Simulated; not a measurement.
# YNaS2, PBE: a self-consistent calculation at fixed positions

Program: an electronic-structure code (development build), plane waves with its own PAW datasets. The cell is strained, with displaced atoms. It was generated, and needn't be a real material.

## Input

Lengths are in Å, energies in eV and positions fractional. Keys for the starting density, mixing and convergence are left out.

```yaml
crystal:
  lattice:
    - [3.969942, 0.001477, 0.006655]
    - [-1.983692, 3.418415, -0.001293]
    - [-1.973416, 1.142907, 6.652303]
  atoms:
    - { symbol: "Y", position: [0.509298, 0.50828, 0.499054] }
    - { symbol: Na, position: [0.005284, 0.012451, 0.99816] }
    - { symbol: S, position: [0.219478, 0.749402, 0.729818] }
    - { symbol: S, position: [0.745604, 0.232304, 0.269491] }
kpoints:
  mp_grid: { grid: [5, 5, 3], shift: [0.5, 0.0, 0.0] }
magnetization:
  spin_polarized: false
scf:
  occupations: { method: fermi_dirac }
  lower_state_search: "off"
hamiltonian:
  pseudopotentials: { kind: paw }
  xc: pbe
basis:
  ecutwfc: 420
```

## Result

- Free energy: -7146.6890 eV per cell, -1786.6723 eV per atom (its zero depends on the PAW datasets)
- Energy extrapolated to zero smearing: -7146.6890 eV per cell
- Valence electrons: 32
- k-points at the start of the run: 38
- Spin: not polarised

Electrons near each atom are the smooth valence density's integral over a sphere (radii in Å: Y 1.40, Na 1.40, S 1.32). The spheres may overlap, only waves up to 11 Å⁻¹ are summed, and the values aren't ionic charges.

| Atom | Electrons |
|---|---|
| Y 1 | 8.84 |
| Na 2 | 8.27 |
| S 3 | 5.41 |
| S 4 | 5.41 |

Long-wave Fourier components of the smooth valence density, as its integral over the cell times exp(-iG·r), in electrons:

| h k l | d, Å | Re | Im |
|---|---|---|---|
| 0 0 1 | 6.655 | -2.12 | 0.04 |
| 1 0 0 | 3.387 | 1.61 | 0.18 |
| 1 -1 -1 | 3.381 | 0.99 | 0.30 |
| 0 1 0 | 3.369 | 1.42 | -0.21 |
| 0 0 2 | 3.328 | 6.62 | 0.20 |
| 1 -1 0 | 3.248 | 6.47 | -0.05 |
| 1 0 -1 | 3.244 | 6.43 | -1.35 |
| 0 1 1 | 3.236 | 6.42 | -1.10 |
| 1 0 1 | 2.834 | 16.1 | 0.14 |
| 1 -1 -2 | 2.825 | 16.1 | 0.29 |
| 0 1 -1 | 2.819 | 16.0 | -0.59 |
| 1 -1 1 | 2.606 | 2.93 | 0.42 |
| 1 0 -2 | 2.599 | 2.57 | 0.05 |
| 0 1 2 | 2.599 | 2.68 | -0.11 |

This state isn't known to be the ground state.
